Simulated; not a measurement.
# PbTiO3, PBE: a self-consistent calculation at fixed positions

Program: an electronic-structure code (development build), plane waves with its own PAW datasets. The cell matches entry 2107528 of the Crystallography Open Database, at 1.019 times its volume per atom.

## Input

Lengths are in Å, energies in eV and positions fractional. Keys for the starting density, mixing and convergence are left out.

```yaml
crystal:
  lattice:
    - [3.97557056, 0.0, 0.0]
    - [0.0, 3.97557056, 0.0]
    - [0.0, 0.0, 4.0417915]
  atoms:
    - { symbol: Pb, position: [0.0, 0.0, 0.0] }
    - { symbol: Ti, position: [0.5, 0.5, 0.523] }
    - { symbol: O, position: [0.5, 0.5, 0.061] }
    - { symbol: O, position: [0.5, 0.0, 0.563] }
    - { symbol: O, position: [0.0, 0.5, 0.563] }
kpoints:
  mp_grid: { grid: [5, 5, 5], shift: [0.5, 0.5, 0.0] }
magnetization:
  spin_polarized: false
scf:
  occupations: { method: fermi_dirac }
  lower_state_search: "off"
hamiltonian:
  pseudopotentials: { kind: paw }
  xc: pbe
basis:
  ecutwfc: 420
```

## Result

- Free energy: -16112.3912 eV per cell, -3222.4782 eV per atom (its zero depends on the PAW datasets)
- Energy extrapolated to zero smearing: -16112.3912 eV per cell
- Valence electrons: 44
- k-points at the start of the run: 18
- Spin: not polarised

Electrons near each atom are the smooth valence density's integral over a sphere (radii in Å: Pb 1.40, Ti 1.40, O 0.95). The spheres may overlap, only waves up to 11 Å⁻¹ are summed, and the values aren't ionic charges.

| Atom | Electrons |
|---|---|
| Pb 1 | 11.77 |
| Ti 2 | 11.76 |
| O 3 | 5.67 |
| O 4 | 5.67 |
| O 5 | 5.67 |

Long-wave Fourier components of the smooth valence density, as its integral over the cell times exp(-iG·r), in electrons:

| h k l | d, Å | Re | Im |
|---|---|---|---|
| 0 0 1 | 4.042 | -3.86 | 3.26 |
| 0 1 0 | 3.976 | -4.35 | 0.00 |
| 1 0 0 | 3.976 | -4.35 | 0.00 |
| 0 1 1 | 2.834 | 9.76 | 0.64 |
| 0 1 -1 | 2.834 | 9.76 | -0.64 |
| 1 0 1 | 2.834 | 9.76 | 0.64 |
| 1 0 -1 | 2.834 | 9.76 | -0.64 |
| 1 1 0 | 2.811 | 9.41 | 0.00 |
| 1 -1 0 | 2.811 | 9.41 | 0.00 |
| 1 1 1 | 2.308 | 9.84 | -3.36 |
| 1 1 -1 | 2.308 | 9.84 | 3.36 |
| 1 -1 1 | 2.308 | 9.84 | -3.36 |
| 1 -1 -1 | 2.308 | 9.84 | 3.36 |
| 0 0 2 | 2.021 | 15.5 | -7.92 |

This state isn't known to be the ground state.
